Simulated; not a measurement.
# Tm2Ge4, PBE: a self-consistent calculation at fixed positions

Program: an electronic-structure code (development build), plane waves with its own PAW datasets. The cell is strained, with displaced atoms. It was generated, and needn't be a real material.

## Input

Lengths are in Å, energies in eV and positions fractional. Keys for the starting density, mixing and convergence are left out.

```yaml
crystal:
  lattice:
    - [4.061945, 0.03025, -0.079519]
    - [1.971492, -7.774733, -0.084105]
    - [0.076802, -0.021781, -3.915856]
  atoms:
    - { symbol: Tm, position: [0.167368, 0.833636, 0.818515], spin: 2.0 }
    - { symbol: Tm, position: [0.864837, 0.249085, 0.252235], spin: 2.0 }
    - { symbol: Ge, position: [0.778631, 0.51603, 0.786636] }
    - { symbol: Ge, position: [0.277437, 0.484975, 0.279228] }
    - { symbol: Ge, position: [0.3744, 0.146452, 0.679686] }
    - { symbol: Ge, position: [0.518351, 0.872495, 0.28182] }
kpoints:
  mp_grid: { grid: [5, 3, 5], shift: [0.0, 0.5, 0.5] }
magnetization:
  spin_polarized: true
scf:
  occupations: { method: fermi_dirac }
hamiltonian:
  pseudopotentials: { kind: paw }
  xc: pbe
basis:
  ecutwfc: 420
```

## Result

- Free energy: -43003.7076 eV per cell, -7167.2846 eV per atom (its zero depends on the PAW datasets)
- Energy extrapolated to zero smearing: -43003.4745 eV per cell
- Valence electrons: 102
- k-points at the start of the run: 38
- Spin: collinear
- Total spin moment of the cell: about 2.8 μB

Electrons near each atom are the smooth valence density's integral over a sphere (radii in Å: Tm 1.40, Ge 1.40). The spheres may overlap, only waves up to 11 Å⁻¹ are summed, and the values aren't ionic charges. The spin moments are the program's own, from other spheres that don't overlap.

| Atom | Electrons | Spin moment, μB |
|---|---|---|
| Tm 1 | 21.07 | 1.39 |
| Tm 2 | 21.06 | 1.40 |
| Ge 3 | 12.83 | 0.00 |
| Ge 4 | 12.84 | -0.01 |
| Ge 5 | 12.98 | 0.00 |
| Ge 6 | 13.09 | 0.00 |

Long-wave Fourier components of the smooth valence density, as the integral over the cell of the density times exp(-iG·r), in electrons:

| h k l | d, Å | Re | Im |
|---|---|---|---|
| 0 1 0 | 7.789 | 1.87 | -3.83 |
| 1 0 0 | 3.943 | 2.05 | -8.71 |
| 0 0 1 | 3.913 | 0.80 | -2.59 |
| 1 1 0 | 3.913 | 9.82 | -17.2 |
| 0 2 0 | 3.894 | -8.62 | 15.7 |
| 0 1 1 | 3.513 | -18.6 | 15.4 |
| 0 1 -1 | 3.481 | 16.4 | 2.51 |
| 1 -1 0 | 3.222 | -23.4 | -5.65 |
| 1 2 0 | 3.174 | -4.21 | -0.39 |
| 1 0 1 | 2.828 | 20.7 | 3.91 |
| 1 1 1 | 2.825 | 11.9 | -5.22 |
| 0 2 1 | 2.777 | 7.30 | 12.9 |
| 0 2 -1 | 2.744 | -9.94 | 0.56 |
| 1 0 -1 | 2.730 | -3.98 | -2.37 |

This state isn't known to be the ground state. An open f shell has many self-consistent states, and a run often ends in a higher one.
